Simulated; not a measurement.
# CoI2, a composed functional: a self-consistent calculation at fixed positions

Program: an electronic-structure code (development build), plane waves with its own PAW datasets. The cell is a known structure type with other elements put in, at an estimated volume. It was generated, and needn't be a real material.

## Input

Lengths are in Å, energies in eV and positions fractional. Keys for the starting density, mixing and convergence are left out.

```yaml
crystal:
  lattice:
    - [4.054014, 0.0, 0.0]
    - [-2.027007, 3.510881, 0.0]
    - [-2.027007, 1.17029, 6.60227]
  atoms:
    - { symbol: Co, position: [0.0, 0.0, 0.0] }
    - { symbol: I, position: [0.58913, 0.41087, 0.7674] }
    - { symbol: I, position: [0.41087, 0.58913, 0.2326] }
kpoints:
  mp_grid: { grid: [3, 3, 2], shift: [0, 0, 0] }
magnetization:
  spin_polarized: false
scf:
  occupations: { method: cold, width: 0.015 }
hamiltonian:
  pseudopotentials: { kind: paw }
  xc:
    exchange: pbe
    correlation: pbe
    exx: { coeff: 0.313, omega: 0.297 }
basis:
  ecutwfc: 420
```

## Result

The hybrid ran on the mesh above. Its free energy and density were then corrected to a 5×5×3 mesh, by adding the change that a PBE run showed between the two meshes.

- Free energy: -20160.5319 eV per cell, -6720.1773 eV per atom (its zero depends on the PAW datasets)
- Valence electrons: 51
- k-points at the start of the run: 8
- Spin: not polarised

Electrons near each atom are the smooth valence density's integral over a sphere (radii in Å: Co 1.39, I 1.40). The spheres may overlap, only waves up to 11 Å⁻¹ are summed, and the values aren't ionic charges.

| Atom | Electrons |
|---|---|
| Co 1 | 16.16 |
| I 2 | 15.05 |
| I 3 | 15.05 |

Long-wave Fourier components of the smooth valence density, as the integral over the cell of the density times exp(-iG·r), in electrons:

| h k l | d, Å | Re | Im |
|---|---|---|---|
| 0 0 1 | 6.602 | 19.0 | 0.00 |
| 0 1 0 | 3.457 | -5.75 | 0.00 |
| 1 0 0 | 3.457 | -5.75 | 0.00 |
| 1 -1 -1 | 3.457 | -5.74 | 0.00 |
| 1 -1 0 | 3.309 | 22.7 | 0.00 |
| 0 1 1 | 3.309 | 22.6 | 0.00 |
| 1 0 -1 | 3.309 | 22.6 | 0.00 |
| 0 0 2 | 3.301 | -8.16 | 0.00 |
| 0 1 -1 | 2.864 | 0.21 | 0.00 |
| 1 0 1 | 2.864 | 0.21 | 0.00 |
| 1 -1 -2 | 2.864 | 0.18 | 0.00 |
| 0 1 2 | 2.627 | 28.4 | 0.00 |
| 1 0 -2 | 2.627 | 28.4 | 0.00 |
| 1 -1 1 | 2.627 | 28.5 | 0.00 |

A later search on this cell and these settings reached a state 83 meV per atom lower, so the state above isn't the ground state. Spin polarisation was switched off, and a magnetic state may lie much lower.
